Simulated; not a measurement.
# Ag2Se4Al2Ca2As6, BLYP: a self-consistent calculation at fixed positions

Program: an electronic-structure code (development build), plane waves with its own PAW datasets. The cell is a stack of two films. It was generated, and needn't be a real material.

## Input

Lengths are in Å, energies in eV and positions fractional. Keys for the starting density, mixing and convergence are left out.

```yaml
crystal:
  lattice:
    - [6.20573, 0.223163, -0.126997]
    - [1.942291, 5.740717, -0.062074]
    - [-0.21743, -0.051536, 10.359778]
  atoms:
    - { symbol: Ag, position: [0.172414, 0.82771, 0.162605] }
    - { symbol: Ag, position: [0.777628, 0.518219, 0.271164] }
    - { symbol: Se, position: [0.099458, 0.136019, 0.350627] }
    - { symbol: Se, position: [0.470099, 0.425709, 0.192247] }
    - { symbol: Se, position: [0.800807, 0.767906, 0.07256] }
    - { symbol: Se, position: [0.731173, 0.809254, 0.47847] }
    - { symbol: Al, position: [0.404333, 0.18639, 0.39609] }
    - { symbol: Al, position: [0.564904, 0.113742, 0.029979] }
    - { symbol: Ca, position: [0.376394, 0.472793, 0.663278] }
    - { symbol: Ca, position: [0.679041, 0.961373, 0.78758] }
    - { symbol: As, position: [0.919525, 0.138911, 0.575759] }
    - { symbol: As, position: [0.140859, 0.242537, 0.857984] }
    - { symbol: As, position: [0.75253, 0.387899, 0.894776] }
    - { symbol: As, position: [0.357717, 0.009676, 0.597857] }
    - { symbol: As, position: [0.852529, 0.543703, 0.610473] }
    - { symbol: As, position: [0.216401, 0.869725, 0.871266] }
kpoints:
  mp_grid: { grid: [3, 3, 2], shift: [0.0, 0.0, 0.0] }
magnetization:
  spin_polarized: false
scf:
  occupations: { method: fermi_dirac }
  lower_state_search: "off"
hamiltonian:
  pseudopotentials: { kind: paw }
  xc: blyp
basis:
  ecutwfc: 420
```

## Result

- Free energy: -71056.2788 eV per cell, -4441.0174 eV per atom (its zero depends on the PAW datasets)
- Energy extrapolated to zero smearing: -71056.1808 eV per cell
- Valence electrons: 218
- k-points at the start of the run: 10
- Spin: not polarised

Electrons near each atom are the smooth valence density's integral over a sphere (radii in Å: Ag 1.40, Se 1.40, Al 1.40, Ca 1.40, As 1.40). The spheres may overlap, only waves up to 11 Å⁻¹ are summed, and the values aren't ionic charges.

| Atom | Electrons |
|---|---|
| Ag 1 | 18.08 |
| Ag 2 | 18.25 |
| Se 3 | 15.35 |
| Se 4 | 15.29 |
| Se 5 | 15.25 |
| Se 6 | 15.52 |
| Al 7 | 2.54 |
| Al 8 | 2.36 |
| Ca 9 | 8.48 |
| Ca 10 | 8.64 |
| As 11 | 14.09 |
| As 12 | 14.39 |
| As 13 | 14.08 |
| As 14 | 14.27 |
| As 15 | 14.62 |
| As 16 | 14.22 |

Long-wave Fourier components of the smooth valence density, as its integral over the cell times exp(-iG·r), in electrons:

| h k l | d, Å | Re | Im |
|---|---|---|---|
| 0 0 1 | 10.353 | -5.31 | 0.23 |
| 1 0 0 | 5.804 | 21.1 | 16.4 |
| 0 1 0 | 5.667 | 5.18 | 5.22 |
| 0 0 2 | 5.176 | -10.7 | -13.2 |
| 1 0 -1 | 5.143 | -7.80 | -11.1 |
| 1 1 0 | 5.044 | -1.75 | -43.8 |
| 0 1 -1 | 4.987 | -27.0 | -5.85 |
| 1 0 1 | 4.986 | 2.19 | -12.1 |
| 0 1 1 | 4.956 | 6.43 | 27.2 |
| 1 1 -1 | 4.604 | 18.9 | 26.8 |
| 1 1 1 | 4.468 | 26.5 | 0.08 |
| 1 0 -2 | 3.935 | 4.25 | 6.51 |
| 0 1 -2 | 3.836 | -3.61 | 3.70 |
| 0 1 2 | 3.808 | 50.6 | 20.1 |

This state isn't known to be the ground state.
